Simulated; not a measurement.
# Cs2Ge2, r2SCAN: a self-consistent calculation at fixed positions

Program: an electronic-structure code (development build), plane waves with its own PAW datasets. The cell is a slab in vacuum. It was generated, and needn't be a real material.

## Input

Lengths are in Å, energies in eV and positions fractional. Keys for the starting density, mixing and convergence are left out.

```yaml
crystal:
  lattice:
    - [5.710921, 0.0, 0.0]
    - [-0.041066, 4.069724, 0.0]
    - [0.0, 0.0, 13.543699]
  atoms:
    - { symbol: Cs, position: [0.767343, 0.994008, 0.09558] }
    - { symbol: Cs, position: [0.249006, 0.014485, 0.315552] }
    - { symbol: Ge, position: [0.250085, 0.522099, 0.112949] }
    - { symbol: Ge, position: [0.750999, 0.523216, 0.305227] }
kpoints:
  mp_grid: { grid: [3, 5, 1], shift: [0.0, 0.5, 0.0] }
magnetization:
  spin_polarized: false
scf:
  occupations: { method: methfessel_paxton, width: 0.0185 }
  lower_state_search: "off"
hamiltonian:
  pseudopotentials: { kind: paw }
  xc: r2scan
basis:
  ecutwfc: 500
```

## Result

- Free energy: -19974.6562 eV per cell, -4993.6641 eV per atom (its zero depends on the PAW datasets)
- Energy extrapolated to zero smearing: -19974.6561 eV per cell
- Valence electrons: 46
- k-points at the start of the run: 8
- Spin: not polarised

Electrons near each atom are the smooth valence density's integral over a sphere (radii in Å: Cs 1.40, Ge 1.40). The spheres may overlap, only waves up to 11 Å⁻¹ are summed, and the values aren't ionic charges.

| Atom | Electrons |
|---|---|
| Cs 1 | 6.71 |
| Cs 2 | 6.71 |
| Ge 3 | 12.54 |
| Ge 4 | 12.53 |

Long-wave Fourier components of the smooth valence density, as its integral over the cell times exp(-iG·r), in electrons:

| h k l | d, Å | Re | Im |
|---|---|---|---|
| 0 0 1 | 13.544 | 9.34 | -34.4 |
| 0 0 2 | 6.772 | -10.3 | -5.95 |
| 1 0 0 | 5.711 | 0.80 | -0.05 |
| 1 0 1 | 5.262 | 1.92 | -6.71 |
| 1 0 -1 | 5.262 | -0.95 | -5.78 |
| 0 0 3 | 4.515 | 7.67 | -7.41 |
| 1 0 2 | 4.366 | -10.1 | -5.70 |
| 1 0 -2 | 4.366 | 10.4 | -4.82 |
| 0 1 0 | 4.070 | -12.6 | 2.91 |
| 0 1 1 | 3.898 | -0.43 | 11.6 |
| 0 1 -1 | 3.898 | -4.84 | -9.73 |
| 1 0 3 | 3.542 | -9.04 | 9.55 |
| 1 0 -3 | 3.542 | 9.03 | 10.3 |
| 0 1 2 | 3.488 | 6.15 | 2.25 |

This state isn't known to be the ground state.
